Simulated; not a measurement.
# TiC2, HSE06: a self-consistent calculation at fixed positions

Program: an electronic-structure code (development build), plane waves with its own PAW datasets. The cell is a known structure type with other elements put in, at an estimated volume. It was generated, and needn't be a real material.

## Input

Lengths are in Å, energies in eV and positions fractional. Keys for the starting density, mixing and convergence are left out.

```yaml
crystal:
  lattice:
    - [0.0, 2.405558, 2.405558]
    - [2.405558, 0.0, 2.405558]
    - [2.405558, 2.405558, 0.0]
  atoms:
    - { symbol: Ti, position: [0.0, 0.0, 0.0] }
    - { symbol: C, position: [0.25, 0.25, 0.25] }
    - { symbol: C, position: [0.75, 0.75, 0.75] }
kpoints:
  mp_grid: { grid: [4, 4, 4], shift: [0, 0, 0] }
magnetization:
  spin_polarized: false
scf:
  occupations: { method: fermi_dirac }
hamiltonian:
  pseudopotentials: { kind: paw }
  xc: hse06
basis:
  ecutwfc: 420
```

## Result

The hybrid ran on the mesh above. Its free energy and density were then corrected to a 6×6×6 mesh, by adding the change that a PBE run showed between the two meshes.

- Free energy: -2995.9699 eV per cell, -998.6566 eV per atom (its zero depends on the PAW datasets)
- Valence electrons: 20
- k-points at the start of the run: 8
- Spin: not polarised

Electrons near each atom are the smooth valence density's integral over a sphere (radii in Å: Ti 1.40, C 1.06). The spheres may overlap, only waves up to 11 Å⁻¹ are summed, and the values aren't ionic charges.

| Atom | Electrons |
|---|---|
| Ti 1 | 12.07 |
| C 2 | 3.72 |
| C 3 | 3.72 |

Long-wave Fourier components of the smooth valence density, as its integral over the cell times exp(-iG·r), in electrons:

| h k l | d, Å | Re | Im |
|---|---|---|---|
| 0 0 1 | 2.778 | 6.80 | 0.00 |
| 0 1 0 | 2.778 | 6.80 | 0.00 |
| 1 0 0 | 2.778 | 6.80 | 0.00 |
| 1 1 1 | 2.778 | 6.80 | 0.00 |
| 0 1 1 | 2.406 | 2.49 | 0.00 |
| 1 0 1 | 2.406 | 2.49 | 0.00 |
| 1 1 0 | 2.406 | 2.49 | 0.00 |
| 0 1 -1 | 1.701 | 5.19 | 0.00 |
| 1 0 -1 | 1.701 | 5.19 | 0.00 |
| 1 1 2 | 1.701 | 5.19 | 0.00 |
| 1 2 1 | 1.701 | 5.19 | 0.00 |
| 1 -1 0 | 1.701 | 5.19 | 0.00 |
| 2 1 1 | 1.701 | 5.19 | 0.00 |
| 0 1 2 | 1.451 | 2.72 | 0.00 |

This state isn't known to be the ground state.
